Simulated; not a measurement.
# O7Fe2P2, r2SCAN: a self-consistent calculation at fixed positions

Program: an electronic-structure code (development build), plane waves with its own PAW datasets. The cell is a known structure type with other elements put in, at an estimated volume. It was generated, and needn't be a real material.

## Input

Lengths are in Å, energies in eV and positions fractional. Keys for the starting density, mixing and convergence are left out.

```yaml
crystal:
  lattice:
    - [3.145633, 4.013226, 0.0]
    - [3.145633, -4.013226, 0.0]
    - [1.063583, 0.0, -4.240555]
  atoms:
    - { symbol: O, position: [0.0, 0.0, 0.0] }
    - { symbol: O, position: [0.388, 0.078, 0.29] }
    - { symbol: O, position: [0.922, 0.612, 0.71] }
    - { symbol: O, position: [0.612, 0.922, 0.71] }
    - { symbol: O, position: [0.078, 0.388, 0.29] }
    - { symbol: Fe, position: [0.306, 0.694, 0.5] }
    - { symbol: Fe, position: [0.694, 0.306, 0.5] }
    - { symbol: P, position: [0.217, 0.217, 0.105] }
    - { symbol: P, position: [0.783, 0.783, 0.895] }
    - { symbol: O, position: [0.405, 0.405, 0.778] }
    - { symbol: O, position: [0.595, 0.595, 0.222] }
kpoints:
  mp_grid: { grid: [4, 4, 4], shift: [0.5, 0.5, 0.0] }
magnetization:
  spin_polarized: false
scf:
  occupations: { method: fermi_dirac, width: 0.0283 }
  lower_state_search: "off"
hamiltonian:
  pseudopotentials: { kind: paw }
  xc: r2scan
basis:
  ecutwfc: 500
```

## Result

- Free energy: -14469.9574 eV per cell, -1315.4507 eV per atom (its zero depends on the PAW datasets)
- Energy extrapolated to zero smearing: -14469.9574 eV per cell
- Valence electrons: 84
- k-points at the start of the run: 22
- Spin: not polarised

Electrons near each atom are the smooth valence density's integral over a sphere (radii in Å: O 0.95, Fe 1.40, P 1.39). The spheres may overlap, only waves up to 11 Å⁻¹ are summed, and the values aren't ionic charges.

| Atom | Electrons |
|---|---|
| O 1 | 6.17 |
| O 2 | 6.01 |
| O 3 | 6.01 |
| O 4 | 6.01 |
| O 5 | 6.01 |
| Fe 6 | 16.14 |
| Fe 7 | 16.14 |
| P 8 | 9.71 |
| P 9 | 9.71 |
| O 10 | 5.93 |
| O 11 | 5.93 |

Long-wave Fourier components of the smooth valence density, as the integral over the cell of the density times exp(-iG·r), in electrons:

| h k l | d, Å | Re | Im |
|---|---|---|---|
| 0 1 0 | 4.858 | -10.6 | 0.00 |
| 1 0 0 | 4.858 | -10.6 | 0.00 |
| 0 0 1 | 4.241 | -20.4 | 0.00 |
| 1 -1 0 | 4.013 | -7.08 | 0.00 |
| 0 1 1 | 3.554 | 4.63 | 0.00 |
| 1 0 1 | 3.554 | 4.63 | 0.00 |
| 1 1 0 | 3.051 | 10.2 | 0.00 |
| 0 1 -1 | 2.926 | 17.3 | 0.00 |
| 1 0 -1 | 2.926 | 17.3 | 0.00 |
| 1 -1 1 | 2.915 | 26.7 | 0.00 |
| 1 -1 -1 | 2.915 | 26.7 | 0.00 |
| 1 1 1 | 2.824 | -27.0 | 0.00 |
| 1 -2 0 | 2.450 | 13.7 | 0.00 |
| 2 -1 0 | 2.450 | 13.7 | 0.00 |

This state isn't known to be the ground state. Spin polarisation was switched off, and a magnetic state may lie much lower.
